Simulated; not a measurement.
# La2O2I2, PBE: a self-consistent calculation at fixed positions

Program: an electronic-structure code (development build), plane waves with its own PAW datasets. The cell is disordered. It was generated, and needn't be a real material. It carries a charge of -1 e.

## Input

Lengths are in Å, energies in eV and positions fractional. Keys for the starting density, mixing and convergence are left out.

```yaml
crystal:
  lattice:
    - [5.790725, -1.834722, -0.301866]
    - [4.424173, 4.540235, 1.143397]
    - [0.096573, 0.522967, 4.975257]
  atoms:
    - { symbol: La, position: [0.801166, 0.331747, 0.298964] }
    - { symbol: La, position: [0.478248, 0.859809, 0.593434] }
    - { symbol: O, position: [0.607425, 0.260947, 0.807101] }
    - { symbol: O, position: [0.18612, 0.454055, 0.45121] }
    - { symbol: I, position: [0.856509, 0.843925, 0.128929] }
    - { symbol: I, position: [0.214573, 0.448179, 0.960322] }
kpoints:
  mp_grid: { grid: [4, 4, 4], shift: [0.5, 0.5, 0.5] }
magnetization:
  spin_polarized: false
scf:
  occupations: { method: fermi_dirac }
  lower_state_search: "off"
hamiltonian:
  pseudopotentials: { kind: paw }
  xc: pbe
total_charge: -1
basis:
  ecutwfc: 420
```

## Result

- Free energy: -28648.7726 eV per cell, -4774.7954 eV per atom (its zero depends on the PAW datasets)
- Energy extrapolated to zero smearing: -28648.6717 eV per cell
- Valence electrons: 69
- k-points at the start of the run: 32
- Spin: not polarised

Electrons near each atom are the smooth valence density's integral over a sphere (radii in Å: La 1.40, O 0.95, I 1.40). The spheres may overlap, only waves up to 11 Å⁻¹ are summed, and the values aren't ionic charges.

| Atom | Electrons |
|---|---|
| La 1 | 8.22 |
| La 2 | 8.22 |
| O 3 | 5.49 |
| O 4 | 5.47 |
| I 5 | 15.16 |
| I 6 | 15.10 |

Long-wave Fourier components of the smooth valence density, as the integral over the cell of the density times exp(-iG·r), in electrons:

| h k l | d, Å | Re | Im |
|---|---|---|---|
| 0 1 0 | 5.497 | -10.2 | -0.69 |
| 1 0 0 | 5.370 | 4.56 | 1.90 |
| 1 1 0 | 5.257 | -10.3 | 21.7 |
| 0 0 1 | 4.726 | 11.2 | -5.82 |
| 0 1 1 | 4.343 | 0.63 | -1.19 |
| 1 0 -1 | 3.970 | -2.47 | 13.9 |
| 1 1 1 | 3.725 | -0.98 | 20.4 |
| 1 1 -1 | 3.337 | -4.62 | 17.7 |
| 1 0 1 | 3.237 | 16.1 | -11.9 |
| 1 -1 0 | 3.172 | 1.17 | 12.6 |
| 0 1 -1 | 3.120 | -8.84 | 3.00 |
| 1 -1 -1 | 3.111 | 12.0 | 9.08 |
| 1 2 0 | 3.103 | 2.18 | -14.6 |
| 2 1 0 | 3.034 | 0.78 | 19.3 |

This state isn't known to be the ground state.
